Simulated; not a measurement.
# Br3ClLi2, PBE: a self-consistent calculation at fixed positions

Program: an electronic-structure code (development build), plane waves with its own PAW datasets. The cell is a crystal's, with a point defect. It was generated, and needn't be a real material.

## Input

Lengths are in Å, energies in eV and positions fractional. Keys for the starting density, mixing and convergence are left out.

```yaml
crystal:
  lattice:
    - [-1.0e-06, 4.056425, 4.056417]
    - [4.056438, -3.0e-06, 4.056419]
    - [4.056427, 4.056416, 8.0e-06]
  atoms:
    - { symbol: Br, position: [0.590347, 0.619466, 0.639101] }
    - { symbol: Cl, position: [0.085791, 0.655228, 0.621581] }
    - { symbol: Br, position: [0.587387, 0.626346, 0.157496] }
    - { symbol: Br, position: [0.662613, 0.107459, 0.604615] }
    - { symbol: Li, position: [0.98911, 0.976436, 0.03272] }
    - { symbol: Li, position: [0.259071, 0.220879, 0.273663] }
kpoints:
  mp_grid: { grid: [4, 4, 4], shift: [0.0, 0.0, 0.0] }
magnetization:
  spin_polarized: false
scf:
  occupations: { method: fermi_dirac }
  lower_state_search: "off"
hamiltonian:
  pseudopotentials: { kind: paw }
  xc: pbe
total_charge: -1
basis:
  ecutwfc: 420
```

## Result

- Free energy: -9832.8880 eV per cell, -1638.8147 eV per atom (its zero depends on the PAW datasets)
- Energy extrapolated to zero smearing: -9832.8336 eV per cell
- Valence electrons: 35
- k-points at the start of the run: 36
- Spin: not polarised

Electrons near each atom are the smooth valence density's integral over a sphere (radii in Å: Br 1.40, Cl 1.28, Li 1.40). The spheres may overlap, only waves up to 11 Å⁻¹ are summed, and the values aren't ionic charges.

| Atom | Electrons |
|---|---|
| Br 1 | 6.21 |
| Cl 2 | 6.35 |
| Br 3 | 6.21 |
| Br 4 | 6.22 |
| Li 5 | 2.24 |
| Li 6 | 2.25 |

Long-wave Fourier components of the smooth valence density, as its integral over the cell times exp(-iG·r), in electrons:

| h k l | d, Å | Re | Im |
|---|---|---|---|
| 0 1 0 | 4.684 | -3.76 | 6.53 |
| 1 0 0 | 4.684 | -4.34 | 4.67 |
| 1 1 1 | 4.684 | -5.36 | -5.04 |
| 0 0 1 | 4.684 | -6.52 | 3.88 |
| 0 1 1 | 4.056 | -1.18 | -0.92 |
| 1 0 1 | 4.056 | -1.33 | 0.58 |
| 1 1 0 | 4.056 | 2.33 | 0.90 |
| 1 -1 0 | 2.868 | 2.86 | 0.04 |
| 1 2 1 | 2.868 | 3.99 | -0.54 |
| 1 1 2 | 2.868 | 3.87 | 0.31 |
| 2 1 1 | 2.868 | 2.78 | -1.99 |
| 1 0 -1 | 2.868 | 2.54 | -1.35 |
| 0 1 -1 | 2.868 | 3.74 | 0.45 |
| 0 2 1 | 2.446 | 4.12 | 4.72 |

This state isn't known to be the ground state.
